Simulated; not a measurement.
# O6Cu3LuBa2, revPBE: a self-consistent calculation at fixed positions

Program: an electronic-structure code (development build), plane waves with its own PAW datasets. The cell is a slab in vacuum. It was generated, and needn't be a real material.

## Input

Lengths are in Å, energies in eV and positions fractional. Keys for the starting density, mixing and convergence are left out.

```yaml
crystal:
  lattice:
    - [3.766691, 0.0, 0.0]
    - [0.129009, -3.884198, 0.0]
    - [0.0, 0.0, 26.40738316]
  atoms:
    - { symbol: O, position: [0.995926, 0.95901, 0.32187968] }
    - { symbol: O, position: [0.892112, 0.970126, 0.61295233] }
    - { symbol: Cu, position: [0.932117, 0.969995, 0.40265883] }
    - { symbol: Cu, position: [0.911088, 0.01737, 0.52872101] }
    - { symbol: Lu, position: [0.425756, 0.478218, 0.46205934] }
    - { symbol: Ba, position: [0.501699, 0.49444, 0.33683881] }
    - { symbol: Ba, position: [0.398911, 0.496902, 0.59301616] }
    - { symbol: Cu, position: [0.839738, 0.971891, 0.67812032] }
    - { symbol: O, position: [0.425306, 0.045565, 0.4142634] }
    - { symbol: O, position: [0.926457, 0.514319, 0.41737796] }
    - { symbol: O, position: [0.421041, 0.981621, 0.51354666] }
    - { symbol: O, position: [0.888726, 0.462242, 0.51508914] }
kpoints:
  mp_grid: { grid: [5, 5, 1], shift: [0.0, 0.0, 0.0] }
magnetization:
  spin_polarized: false
scf:
  occupations: { method: cold, width: 0.2458 }
  lower_state_search: "off"
hamiltonian:
  pseudopotentials: { kind: paw }
  xc: revpbe
efield:
  axis: 3
  dipole_correction: true
basis:
  ecutwfc: 420
```

## Result

- Free energy: -49955.7139 eV per cell, -4162.9762 eV per atom (its zero depends on the PAW datasets)
- Energy extrapolated to zero smearing: -49955.7134 eV per cell
- Valence electrons: 138
- k-points at the start of the run: 13
- Spin: not polarised

Electrons near each atom are the smooth valence density's integral over a sphere (radii in Å: O 0.95, Cu 1.40, Lu 1.40, Ba 1.40). The spheres may overlap, only waves up to 11 Å⁻¹ are summed, and the values aren't ionic charges.

| Atom | Electrons |
|---|---|
| O 1 | 5.56 |
| O 2 | 5.69 |
| Cu 3 | 19.42 |
| Cu 4 | 19.48 |
| Lu 5 | 23.21 |
| Ba 6 | 7.47 |
| Ba 7 | 7.46 |
| Cu 8 | 18.71 |
| O 9 | 5.75 |
| O 10 | 5.78 |
| O 11 | 5.71 |
| O 12 | 5.75 |

Long-wave Fourier components of the smooth valence density, as its integral over the cell times exp(-iG·r), in electrons:

| h k l | d, Å | Re | Im |
|---|---|---|---|
| 0 0 1 | 26.407 | -109 | -5.76 |
| 0 0 2 | 13.204 | 47.9 | 14.2 |
| 0 0 3 | 8.803 | -2.86 | -22.0 |
| 0 0 4 | 6.602 | -3.25 | 21.8 |
| 0 0 5 | 5.282 | -10.5 | -10.3 |
| 0 0 6 | 4.401 | 12.9 | -6.94 |
| 0 1 0 | 3.884 | 27.7 | 1.80 |
| 0 1 1 | 3.843 | -16.6 | 13.6 |
| 0 1 -1 | 3.843 | -14.4 | -11.7 |
| 0 0 7 | 3.772 | 2.08 | 19.4 |
| 1 0 0 | 3.765 | 18.7 | 20.8 |
| 1 0 1 | 3.727 | -23.0 | -6.14 |
| 1 0 -1 | 3.727 | 1.46 | -17.6 |
| 0 1 2 | 3.726 | -8.10 | -19.1 |

This state isn't known to be the ground state.
